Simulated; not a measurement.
# Pt4P6, PBE: a self-consistent calculation at fixed positions

Program: an electronic-structure code (development build), plane waves with its own PAW datasets. The cell is a known structure type with other elements put in, then strained and with its atoms displaced. It was generated, and needn't be a real material.

## Input

Lengths are in Å, energies in eV and positions fractional. Keys for the starting density, mixing and convergence are left out.

```yaml
crystal:
  lattice:
    - [5.559919, 0.003689, 0.000114]
    - [2.775417, -6.808417, -0.03824]
    - [1.398257, -0.0226, -4.213307]
  atoms:
    - { symbol: Pt, position: [0.147946, 0.799922, 0.937081] }
    - { symbol: Pt, position: [0.91123, 0.213206, 0.001196] }
    - { symbol: Pt, position: [0.494345, 0.499127, 0.510663] }
    - { symbol: Pt, position: [0.987907, 0.480251, 0.563293] }
    - { symbol: P, position: [0.668495, 0.974148, 0.538136] }
    - { symbol: P, position: [0.286041, 0.000112, 0.502333] }
    - { symbol: P, position: [0.556036, 0.248953, 0.844461] }
    - { symbol: P, position: [0.22148, 0.250139, 0.179779] }
    - { symbol: P, position: [0.434638, 0.743986, 0.169252] }
    - { symbol: P, position: [0.752343, 0.758758, 0.809639] }
kpoints:
  mp_grid: { grid: [4, 3, 4], shift: [0.0, 0.5, 0.5] }
magnetization:
  spin_polarized: false
scf:
  occupations: { method: fermi_dirac }
  lower_state_search: "off"
hamiltonian:
  pseudopotentials: { kind: paw }
  xc: pbe
basis:
  ecutwfc: 420
```

## Result

- Free energy: -54625.2157 eV per cell, -5462.5216 eV per atom (its zero depends on the PAW datasets)
- Energy extrapolated to zero smearing: -54625.1552 eV per cell
- Valence electrons: 102
- k-points at the start of the run: 24
- Spin: not polarised

Electrons near each atom are the smooth valence density's integral over a sphere (radii in Å: Pt 1.40, P 1.39). The spheres may overlap, only waves up to 11 Å⁻¹ are summed, and the values aren't ionic charges.

| Atom | Electrons |
|---|---|
| Pt 1 | 17.30 |
| Pt 2 | 17.27 |
| Pt 3 | 17.27 |
| Pt 4 | 17.25 |
| P 5 | 5.26 |
| P 6 | 5.16 |
| P 7 | 5.56 |
| P 8 | 5.60 |
| P 9 | 5.97 |
| P 10 | 5.83 |

Long-wave Fourier components of the smooth valence density, as its integral over the cell times exp(-iG·r), in electrons:

| h k l | d, Å | Re | Im |
|---|---|---|---|
| 0 1 0 | 6.810 | -15.4 | -1.79 |
| 1 0 0 | 4.928 | 13.2 | -3.86 |
| 1 1 0 | 4.913 | 17.7 | -8.85 |
| 0 0 1 | 4.213 | -0.30 | 12.1 |
| 1 1 1 | 3.806 | 14.7 | -3.01 |
| 1 0 1 | 3.792 | 15.4 | 3.36 |
| 0 1 1 | 3.601 | 21.2 | -3.76 |
| 0 1 -1 | 3.565 | 30.1 | 2.92 |
| 1 -1 0 | 3.450 | -9.34 | 3.02 |
| 1 2 0 | 3.433 | -5.84 | 4.68 |
| 0 2 0 | 3.405 | -1.35 | 5.57 |
| 1 2 1 | 2.993 | -2.67 | 1.82 |
| 1 -1 1 | 2.972 | -2.61 | -4.40 |
| 1 0 -1 | 2.823 | 16.0 | -7.58 |

This state isn't known to be the ground state.
